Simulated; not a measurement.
# Cu3P2O8, a composed functional: a self-consistent calculation at fixed positions

Program: an electronic-structure code (development build), plane waves with its own PAW datasets. The cell matches entry 1200002 of the Crystallography Open Database, at 1.049 times its volume per atom.

## Input

Lengths are in Å, energies in eV and positions fractional. Keys for the starting density, mixing and convergence are left out.

```yaml
crystal:
  lattice:
    - [4.9348439, 0.0, 0.0]
    - [1.96624735, 5.00371844, 0.0]
    - [0.32942518, 1.91730963, 5.97860115]
  atoms:
    - { symbol: Cu, position: [0.0, 0.0, 0.0] }
    - { symbol: Cu, position: [0.29117, 0.24661, 0.30896] }
    - { symbol: Cu, position: [0.70883, 0.75339, 0.69104] }
    - { symbol: P, position: [0.34286, 0.35759, 0.74501] }
    - { symbol: P, position: [0.65714, 0.64241, 0.25499] }
    - { symbol: O, position: [0.8464, 0.3443, 0.3389] }
    - { symbol: O, position: [0.1536, 0.6557, 0.6611] }
    - { symbol: O, position: [0.3324, 0.6515, 0.1695] }
    - { symbol: O, position: [0.6676, 0.3485, 0.8305] }
    - { symbol: O, position: [0.2303, 0.2274, 0.0049] }
    - { symbol: O, position: [0.7697, 0.7726, 0.9951] }
    - { symbol: O, position: [0.3786, 0.1498, 0.6334] }
    - { symbol: O, position: [0.6214, 0.8502, 0.3666] }
kpoints:
  mp_grid: { grid: [4, 4, 3], shift: [0.0, 0.5, 0.0] }
magnetization:
  spin_polarized: false
scf:
  occupations: { method: cold, width: 0.0918 }
  lower_state_search: "off"
hamiltonian:
  pseudopotentials: { kind: paw }
  xc: { exchange: pbe, correlation: lda }
basis:
  ecutwfc: 420
```

## Result

- Free energy: -26112.6108 eV per cell, -2008.6624 eV per atom (its zero depends on the PAW datasets)
- Energy extrapolated to zero smearing: -26112.6098 eV per cell
- Valence electrons: 115
- k-points at the start of the run: 24
- Spin: not polarised

Electrons near each atom are the smooth valence density's integral over a sphere (radii in Å: Cu 1.40, P 1.39, O 0.95). The spheres may overlap, only waves up to 11 Å⁻¹ are summed, and the values aren't ionic charges.

| Atom | Electrons |
|---|---|
| Cu 1 | 18.71 |
| Cu 2 | 18.64 |
| Cu 3 | 18.64 |
| P 4 | 9.21 |
| P 5 | 9.21 |
| O 6 | 5.94 |
| O 7 | 5.94 |
| O 8 | 5.75 |
| O 9 | 5.75 |
| O 10 | 5.78 |
| O 11 | 5.78 |
| O 12 | 6.04 |
| O 13 | 6.04 |

Long-wave Fourier components of the smooth valence density, as its integral over the cell times exp(-iG·r), in electrons:

| h k l | d, Å | Re | Im |
|---|---|---|---|
| 0 0 1 | 5.979 | 7.82 | 0.00 |
| 0 1 0 | 4.765 | 9.18 | 0.00 |
| 1 0 0 | 4.583 | -0.64 | 0.00 |
| 0 1 1 | 4.446 | -6.52 | 0.00 |
| 1 1 0 | 4.153 | -22.9 | 0.00 |
| 1 1 1 | 3.798 | 20.7 | 0.00 |
| 1 0 -1 | 3.759 | 39.5 | 0.00 |
| 1 0 1 | 3.527 | -1.33 | 0.00 |
| 0 1 -1 | 3.271 | 32.2 | 0.00 |
| 1 1 -1 | 3.122 | 29.3 | 0.00 |
| 0 0 2 | 2.989 | -10.6 | 0.00 |
| 0 1 2 | 2.974 | 45.8 | 0.00 |
| 1 -1 0 | 2.825 | 41.1 | 0.00 |
| 1 -1 -1 | 2.805 | 8.98 | 0.00 |

This state isn't known to be the ground state.
